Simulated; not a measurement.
# O4H2Cr2, r2SCAN: a self-consistent calculation at fixed positions

Program: an electronic-structure code (development build), plane waves with its own PAW datasets. The cell matches entry 1534363 of the Crystallography Open Database, at 0.994 times its volume per atom.

## Input

Lengths are in Å, energies in eV and positions fractional. Keys for the starting density, mixing and convergence are left out.

```yaml
crystal:
  lattice:
    - [4.86296261, 0.0, 0.0]
    - [0.0, 4.32307696, 0.0]
    - [0.0, 0.0, 2.95689682]
  atoms:
    - { symbol: O, position: [0.616, 0.991, 0.0] }
    - { symbol: O, position: [0.116, 0.009, 0.5] }
    - { symbol: H, position: [0.492, 0.178, 0.0] }
    - { symbol: H, position: [0.992, 0.822, 0.5] }
    - { symbol: Cr, position: [0.0, 0.25, 0.0] }
    - { symbol: Cr, position: [0.5, 0.75, 0.5] }
    - { symbol: O, position: [0.306, 0.486, 0.0] }
    - { symbol: O, position: [0.806, 0.514, 0.5] }
kpoints:
  mp_grid: { grid: [4, 4, 6], shift: [0.0, 0.5, 0.0] }
magnetization:
  spin_polarized: false
scf:
  occupations: { method: cold, width: 0.1167 }
  lower_state_search: "off"
hamiltonian:
  pseudopotentials: { kind: paw }
  xc: r2scan
basis:
  ecutwfc: 500
```

## Result

- Free energy: -9071.5178 eV per cell, -1133.9397 eV per atom (its zero depends on the PAW datasets)
- Energy extrapolated to zero smearing: -9071.5173 eV per cell
- Valence electrons: 54
- k-points at the start of the run: 24
- Spin: not polarised

Electrons near each atom are the smooth valence density's integral over a sphere (radii in Å: O 0.95, H 0.66, Cr 1.40). The spheres may overlap, only waves up to 11 Å⁻¹ are summed, and the values aren't ionic charges.

| Atom | Electrons |
|---|---|
| O 1 | 5.98 |
| O 2 | 5.98 |
| H 3 | 0.98 |
| H 4 | 0.98 |
| Cr 5 | 14.38 |
| Cr 6 | 14.38 |
| O 7 | 5.74 |
| O 8 | 5.74 |

Long-wave Fourier components of the smooth valence density, as the integral over the cell of the density times exp(-iG·r), in electrons:

| h k l | d, Å | Re | Im |
|---|---|---|---|
| 0 1 0 | 4.323 | 0.53 | 0.00 |
| 1 1 0 | 3.231 | -1.17 | -18.6 |
| 1 -1 0 | 3.231 | 1.17 | 18.6 |
| 1 0 1 | 2.526 | 7.04 | -2.21 |
| 1 0 -1 | 2.526 | 7.04 | -2.21 |
| 0 1 1 | 2.441 | 0.00 | -17.0 |
| 0 1 -1 | 2.441 | 0.00 | -17.0 |
| 2 0 0 | 2.432 | 11.9 | -2.68 |
| 1 1 1 | 2.181 | -3.13 | 10.8 |
| 1 1 -1 | 2.181 | -3.13 | 10.8 |
| 1 -1 1 | 2.181 | -3.13 | 10.8 |
| 1 -1 -1 | 2.181 | -3.13 | 10.8 |
| 0 2 0 | 2.162 | -1.44 | 0.00 |
| 2 1 0 | 2.119 | 6.07 | -10.7 |

This state isn't known to be the ground state. Spin polarisation was switched off, and a magnetic state may lie much lower.
